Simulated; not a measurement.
# Sr4Sb4Zn2, PBE with spin-orbit coupling: a self-consistent calculation at fixed positions

Program: an electronic-structure code (development build), plane waves with its own PAW datasets. The cell is a known structure type with other elements put in, at an estimated volume. It was generated, and needn't be a real material.

## Input

Lengths are in Å, energies in eV and positions fractional. Keys for the starting density, mixing and convergence are left out.

```yaml
crystal:
  lattice:
    - [0.0, 0.0, 6.832194]
    - [6.937038, -3.53007, 3.416097]
    - [6.937038, 3.53007, -3.416097]
  atoms:
    - { symbol: Sr, position: [0.29777, 0.06494, 0.66048] }
    - { symbol: Sr, position: [0.70223, 0.93506, 0.33952] }
    - { symbol: Sr, position: [0.20223, 0.66048, 0.06494] }
    - { symbol: Sr, position: [0.79777, 0.33952, 0.93506] }
    - { symbol: Sb, position: [0.29336, 0.81765, 0.40437] }
    - { symbol: Sb, position: [0.70664, 0.18235, 0.59563] }
    - { symbol: Sb, position: [0.20664, 0.40437, 0.81765] }
    - { symbol: Sb, position: [0.79336, 0.59563, 0.18235] }
    - { symbol: Zn, position: [0.25, 0.5, 0.5] }
    - { symbol: Zn, position: [0.75, 0.5, 0.5] }
kpoints:
  mp_grid: { grid: [4, 3, 3], shift: [0.0, 0.0, 0.0] }
magnetization:
  noncollinear: true
  spin_orbit: true
scf:
  occupations: { method: methfessel_paxton, width: 0.0161 }
hamiltonian:
  pseudopotentials: { kind: paw_fr }
  xc: pbe
basis:
  ecutwfc: 420
```

## Result

- Free energy: -46773.4335 eV per cell, -4677.3434 eV per atom (its zero depends on the PAW datasets)
- Energy extrapolated to zero smearing: -46773.4335 eV per cell
- Valence electrons: 124
- k-points at the start of the run: 14
- Spin: spinor wavefunctions, with every site's spin moment under 0.01 μB

Electrons near each atom are the smooth valence density's integral over a sphere (radii in Å: Sr 1.40, Sb 1.40, Zn 1.40). The spheres may overlap, only waves up to 11 Å⁻¹ are summed, and the values aren't ionic charges.

| Atom | Electrons |
|---|---|
| Sr 1 | 7.98 |
| Sr 2 | 7.98 |
| Sr 3 | 7.98 |
| Sr 4 | 7.98 |
| Sb 5 | 13.21 |
| Sb 6 | 13.21 |
| Sb 7 | 13.21 |
| Sb 8 | 13.21 |
| Zn 9 | 11.28 |
| Zn 10 | 11.28 |

Long-wave Fourier components of the smooth valence density, as its integral over the cell times exp(-iG·r), in electrons:

| h k l | d, Å | Re | Im |
|---|---|---|---|
| 0 1 1 | 6.937 | 26.5 | 0.00 |
| 0 0 1 | 6.292 | -26.5 | 0.00 |
| 0 1 0 | 6.292 | -26.5 | 0.00 |
| 1 0 -2 | 4.008 | -18.7 | 0.00 |
| 1 1 1 | 4.008 | -18.7 | 0.00 |
| 1 2 0 | 4.008 | 18.7 | 0.00 |
| 1 -1 -1 | 4.008 | 18.7 | 0.00 |
| 0 1 2 | 3.869 | -18.9 | 0.00 |
| 0 2 1 | 3.869 | -18.9 | 0.00 |
| 0 1 -1 | 3.530 | -34.4 | 0.00 |
| 0 2 2 | 3.469 | -39.8 | 0.00 |
| 2 1 -1 | 3.416 | 42.8 | 0.00 |
| 0 0 2 | 3.146 | 14.1 | 0.00 |
| 0 2 0 | 3.146 | 14.1 | 0.00 |

This state isn't known to be the ground state.
